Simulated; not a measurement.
# N2CSiH8, PBE: a self-consistent calculation at fixed positions

Program: an electronic-structure code (development build), plane waves with its own PAW datasets. The system is an isolated atom, molecule or cluster in a periodic box.

## Input

Lengths are in Å, energies in eV and positions fractional. Keys for the starting density, mixing and convergence are left out.

```yaml
crystal:
  lattice:
    - [14.254369, 0.0, 0.0]
    - [0.0, 13.962715, 0.0]
    - [0.0, 0.0, 13.867878]
  atoms:
    - { symbol: "N", position: [0.413229801, 0.375422257, 0.555444595] }
    - { symbol: C, position: [0.480482441, 0.459819114, 0.566953173] }
    - { symbol: Si, position: [0.550488281, 0.467459683, 0.452354451] }
    - { symbol: "N", position: [0.580054804, 0.593399505, 0.431174355] }
    - { symbol: H, position: [0.383975306, 0.369155003, 0.621881222] }
    - { symbol: H, position: [0.361601853, 0.393977927, 0.51248794] }
    - { symbol: H, position: [0.52017742, 0.451780111, 0.628320478] }
    - { symbol: H, position: [0.432896049, 0.523068039, 0.575463052] }
    - { symbol: H, position: [0.497489182, 0.432417937, 0.371679522] }
    - { symbol: H, position: [0.63225827, 0.416409808, 0.464505781] }
    - { symbol: H, position: [0.526726238, 0.630844997, 0.467377601] }
    - { symbol: H, position: [0.638398147, 0.605902488, 0.464607419] }
kpoints:
  mp_grid: { grid: [1, 1, 1], shift: [0.0, 0.0, 0.0] }
magnetization:
  spin_polarized: false
scf:
  occupations: { method: fixed }
  lower_state_search: "off"
hamiltonian:
  pseudopotentials: { kind: paw }
  xc: pbe
basis:
  ecutwfc: 420
```

## Result

- Free energy: -1782.8739 eV per cell, -148.5728 eV per atom (its zero depends on the PAW datasets)
- Valence electrons: 26
- k-points at the start of the run: 1
- Spin: not polarised

Electrons near each atom are the smooth valence density's integral over a sphere (radii in Å: N 1.02, C 1.06, Si 1.40, H 0.66). The spheres may overlap, only waves up to 11 Å⁻¹ are summed, and the values aren't ionic charges.

| Atom | Electrons |
|---|---|
| N 1 | 5.43 |
| C 2 | 4.56 |
| Si 3 | 4.49 |
| N 4 | 5.35 |
| H 5 | 0.98 |
| H 6 | 1.04 |
| H 7 | 0.96 |
| H 8 | 0.85 |
| H 9 | 0.76 |
| H 10 | 0.80 |
| H 11 | 0.90 |
| H 12 | 1.06 |

Long-wave Fourier components of the smooth valence density, as its integral over the cell times exp(-iG·r), in electrons:

| h k l | d, Å | Re | Im |
|---|---|---|---|
| 1 0 0 | 14.254 | -22.5 | 0.54 |
| 0 1 0 | 13.963 | -21.5 | -3.57 |
| 0 0 1 | 13.868 | -23.0 | 0.51 |
| 1 1 0 | 9.975 | 14.7 | 2.08 |
| 1 -1 0 | 9.975 | 22.7 | -3.84 |
| 1 0 1 | 9.940 | 23.1 | -1.05 |
| 1 0 -1 | 9.940 | 16.5 | -0.01 |
| 0 1 1 | 9.839 | 22.0 | 2.76 |
| 0 1 -1 | 9.839 | 15.9 | 3.42 |
| 1 1 1 | 8.098 | -18.0 | -1.69 |
| 1 1 -1 | 8.098 | -7.69 | -1.75 |
| 1 -1 1 | 8.098 | -20.0 | 4.11 |
| 1 -1 -1 | 8.098 | -20.0 | 2.61 |
| 2 0 0 | 7.127 | 13.9 | -0.74 |

This state isn't known to be the ground state.
